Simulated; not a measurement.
# I6Y2, a composed functional: a self-consistent calculation at fixed positions

Program: an electronic-structure code (development build), plane waves with its own PAW datasets. The cell matches entry 2206574 of the Crystallography Open Database, at 1.027 times its volume per atom.

## Input

Lengths are in Å, energies in eV and positions fractional. Keys for the starting density, mixing and convergence are left out.

```yaml
crystal:
  lattice:
    - [7.552733, 0.0, 0.0]
    - [-3.776367, 6.540866, 0.0]
    - [-3.776367, 2.180289, 7.021669]
  atoms:
    - { symbol: I, position: [0.07123, 0.58246, 0.24936] }
    - { symbol: I, position: [0.41754, 0.23941, 0.24936] }
    - { symbol: I, position: [0.76059, 0.92877, 0.24936] }
    - { symbol: I, position: [0.92877, 0.41754, 0.75064] }
    - { symbol: I, position: [0.58246, 0.76059, 0.75064] }
    - { symbol: I, position: [0.23941, 0.07123, 0.75064] }
    - { symbol: "Y", position: [0.16627, 0.83373, 0.49881] }
    - { symbol: "Y", position: [0.83373, 0.16627, 0.50119] }
kpoints:
  mp_grid: { grid: [3, 3, 3], shift: [0.0, 0.0, 0.5] }
magnetization:
  spin_polarized: false
scf:
  occupations: { method: fermi_dirac }
  lower_state_search: "off"
hamiltonian:
  pseudopotentials: { kind: paw }
  xc: { exchange: r2scan, correlation: pbesol }
basis:
  ecutwfc: 500
```

## Result

- Free energy: -52973.6975 eV per cell, -6621.7122 eV per atom (its zero depends on the PAW datasets)
- Energy extrapolated to zero smearing: -52973.6975 eV per cell
- Valence electrons: 124
- k-points at the start of the run: 6
- Spin: not polarised

Electrons near each atom are the smooth valence density's integral over a sphere (radii in Å: I 1.40, Y 1.40). The spheres may overlap, only waves up to 11 Å⁻¹ are summed, and the values aren't ionic charges.

| Atom | Electrons |
|---|---|
| I 1 | 15.15 |
| I 2 | 15.15 |
| I 3 | 15.15 |
| I 4 | 15.15 |
| I 5 | 15.15 |
| I 6 | 15.15 |
| Y 7 | 8.68 |
| Y 8 | 8.68 |

Long-wave Fourier components of the smooth valence density, as its integral over the cell times exp(-iG·r), in electrons:

| h k l | d, Å | Re | Im |
|---|---|---|---|
| 0 0 1 | 7.022 | -17.8 | 0.00 |
| 0 1 0 | 6.247 | 11.6 | 0.00 |
| 1 0 0 | 6.247 | 11.6 | 0.00 |
| 1 -1 -1 | 6.247 | 11.6 | 0.00 |
| 0 1 1 | 5.557 | -10.1 | 0.00 |
| 1 -1 0 | 5.557 | -10.1 | 0.00 |
| 1 0 -1 | 5.557 | -10.1 | 0.00 |
| 1 0 1 | 4.102 | -5.13 | 0.00 |
| 0 1 -1 | 4.102 | -5.13 | 0.00 |
| 1 -1 -2 | 4.102 | -5.13 | 0.00 |
| 1 1 0 | 3.776 | -23.0 | 0.00 |
| 1 -2 -1 | 3.776 | -23.0 | 0.00 |
| 2 -1 -1 | 3.776 | -23.0 | 0.00 |
| 0 1 2 | 3.542 | 3.59 | 0.00 |

This state isn't known to be the ground state.
